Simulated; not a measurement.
# B2Cs2S4, Hartree-Fock: a self-consistent calculation at fixed positions

Program: an electronic-structure code (development build), plane waves with its own PAW datasets. The cell is a known structure type with other elements put in, at an estimated volume. It was generated, and needn't be a real material.

## Input

Lengths are in Å, energies in eV and positions fractional. Keys for the starting density, mixing and convergence are left out.

```yaml
crystal:
  lattice:
    - [3.527675, 5.802047, 0.0]
    - [3.527675, -5.802047, 0.0]
    - [2.191518, 0.0, -5.162887]
  atoms:
    - { symbol: B, position: [0.9967, 0.0033, 0.75] }
    - { symbol: B, position: [0.0033, 0.9967, 0.25] }
    - { symbol: Cs, position: [0.3547, 0.6453, 0.75] }
    - { symbol: Cs, position: [0.6453, 0.3547, 0.25] }
    - { symbol: S, position: [0.28, 0.08, 0.908] }
    - { symbol: S, position: [0.92, 0.72, 0.592] }
    - { symbol: S, position: [0.72, 0.92, 0.092] }
    - { symbol: S, position: [0.08, 0.28, 0.408] }
kpoints:
  mp_grid: { grid: [2, 2, 2], shift: [0, 0, 0] }
magnetization:
  spin_polarized: false
scf:
  occupations: { method: cold, width: 0.2419 }
hamiltonian:
  pseudopotentials: { kind: paw }
  xc: hf
basis:
  ecutwfc: 420
```

## Result

The hybrid ran on the mesh above. Its free energy and density were then corrected to a 3×3×4 mesh, by adding the change that a PBE run showed between the two meshes.

- Free energy: -15072.4709 eV per cell, -1884.0589 eV per atom (its zero depends on the PAW datasets)
- Valence electrons: 48
- k-points at the start of the run: 6
- Spin: not polarised

Electrons near each atom are the smooth valence density's integral over a sphere (radii in Å: B 1.15, Cs 1.40, S 1.32). The spheres may overlap, only waves up to 11 Å⁻¹ are summed, and the values aren't ionic charges.

| Atom | Electrons |
|---|---|
| B 1 | 2.34 |
| B 2 | 2.34 |
| Cs 3 | 6.69 |
| Cs 4 | 6.69 |
| S 5 | 5.35 |
| S 6 | 5.35 |
| S 7 | 5.35 |
| S 8 | 5.35 |

Long-wave Fourier components of the smooth valence density, as its integral over the cell times exp(-iG·r), in electrons:

| h k l | d, Å | Re | Im |
|---|---|---|---|
| 1 -1 0 | 5.802 | 7.39 | 0.00 |
| 0 1 0 | 5.667 | 3.40 | 0.00 |
| 1 0 0 | 5.667 | 3.40 | 0.00 |
| 0 1 1 | 4.696 | -3.07 | 0.00 |
| 1 0 1 | 4.696 | 3.07 | 0.00 |
| 1 -1 1 | 3.857 | -0.94 | 0.00 |
| 1 -1 -1 | 3.857 | 0.94 | 0.00 |
| 1 -2 0 | 3.323 | 7.43 | 0.00 |
| 2 -1 0 | 3.323 | 7.43 | 0.00 |
| 0 1 -1 | 3.298 | 12.8 | 0.00 |
| 1 0 -1 | 3.298 | -12.8 | 0.00 |
| 1 1 0 | 3.247 | 2.15 | 0.00 |
| 1 -2 -1 | 3.090 | 3.24 | 0.00 |
| 2 -1 1 | 3.090 | -3.24 | 0.00 |

This state isn't known to be the ground state.
